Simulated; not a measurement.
# Cr2F8Sr2, a composed functional: a self-consistent calculation at fixed positions

Program: an electronic-structure code (development build), plane waves with its own PAW datasets. The cell matches entry 1539545 of the Crystallography Open Database, at 0.972 times its volume per atom.

## Input

Lengths are in Å, energies in eV and positions fractional. Keys for the starting density, mixing and convergence are left out.

```yaml
crystal:
  lattice:
    - [0.0, 5.618934, 0.0]
    - [5.618934, 0.0, 0.0]
    - [2.809467, 2.809467, -5.407964]
  atoms:
    - { symbol: Cr, position: [0.0, 0.0, 0.0] }
    - { symbol: Cr, position: [0.5, 0.5, 0.0] }
    - { symbol: F, position: [0.4424, 0.4424, 0.7524] }
    - { symbol: F, position: [0.5576, 0.1948, 0.2476] }
    - { symbol: F, position: [0.8052, 0.8052, 0.7524] }
    - { symbol: F, position: [0.1948, 0.5576, 0.2476] }
    - { symbol: F, position: [0.9424, 0.3052, 0.7524] }
    - { symbol: F, position: [0.0576, 0.0576, 0.2476] }
    - { symbol: F, position: [0.3052, 0.9424, 0.7524] }
    - { symbol: F, position: [0.6948, 0.6948, 0.2476] }
    - { symbol: Sr, position: [0.75, 0.25, 0.5] }
    - { symbol: Sr, position: [0.25, 0.75, 0.5] }
kpoints:
  mp_grid: { grid: [4, 4, 4], shift: [0.0, 0.0, 0.0] }
magnetization:
  spin_polarized: false
scf:
  occupations: { method: cold, width: 0.0251 }
  lower_state_search: "off"
hamiltonian:
  pseudopotentials: { kind: paw }
  xc: { exchange: { b88: 0.58, slater: 0.42 }, correlation: pbe }
basis:
  ecutwfc: 420
```

## Result

- Free energy: -20079.7420 eV per cell, -1673.3118 eV per atom (its zero depends on the PAW datasets)
- Energy extrapolated to zero smearing: -20079.7420 eV per cell
- Valence electrons: 104
- k-points at the start of the run: 13
- Spin: not polarised

Electrons near each atom are the smooth valence density's integral over a sphere (radii in Å: Cr 1.40, F 0.96, Sr 1.40). The spheres may overlap, only waves up to 11 Å⁻¹ are summed, and the values aren't ionic charges.

| Atom | Electrons |
|---|---|
| Cr 1 | 13.54 |
| Cr 2 | 13.54 |
| F 3 | 6.71 |
| F 4 | 6.71 |
| F 5 | 6.71 |
| F 6 | 6.71 |
| F 7 | 6.71 |
| F 8 | 6.71 |
| F 9 | 6.71 |
| F 10 | 6.71 |
| Sr 11 | 8.09 |
| Sr 12 | 8.09 |

Long-wave Fourier components of the smooth valence density, as its integral over the cell times exp(-iG·r), in electrons:

| h k l | d, Å | Re | Im |
|---|---|---|---|
| 0 0 1 | 5.408 | 10.0 | 0.00 |
| 1 1 1 | 3.973 | 17.9 | 0.00 |
| 1 -1 0 | 3.973 | 17.9 | 0.00 |
| 1 1 0 | 3.202 | 29.6 | 0.00 |
| 1 1 2 | 3.202 | 29.6 | 0.00 |
| 1 -1 1 | 3.202 | 29.6 | 0.00 |
| 1 -1 -1 | 3.202 | 29.6 | 0.00 |
| 0 2 1 | 2.809 | -0.99 | 0.00 |
| 2 0 1 | 2.809 | -0.99 | 0.00 |
| 0 0 2 | 2.704 | -15.4 | 0.00 |
| 0 2 0 | 2.493 | 8.78 | 0.00 |
| 0 2 2 | 2.493 | 8.78 | 0.00 |
| 2 0 0 | 2.493 | 8.78 | 0.00 |
| 2 0 2 | 2.493 | 8.78 | 0.00 |

This state isn't known to be the ground state.
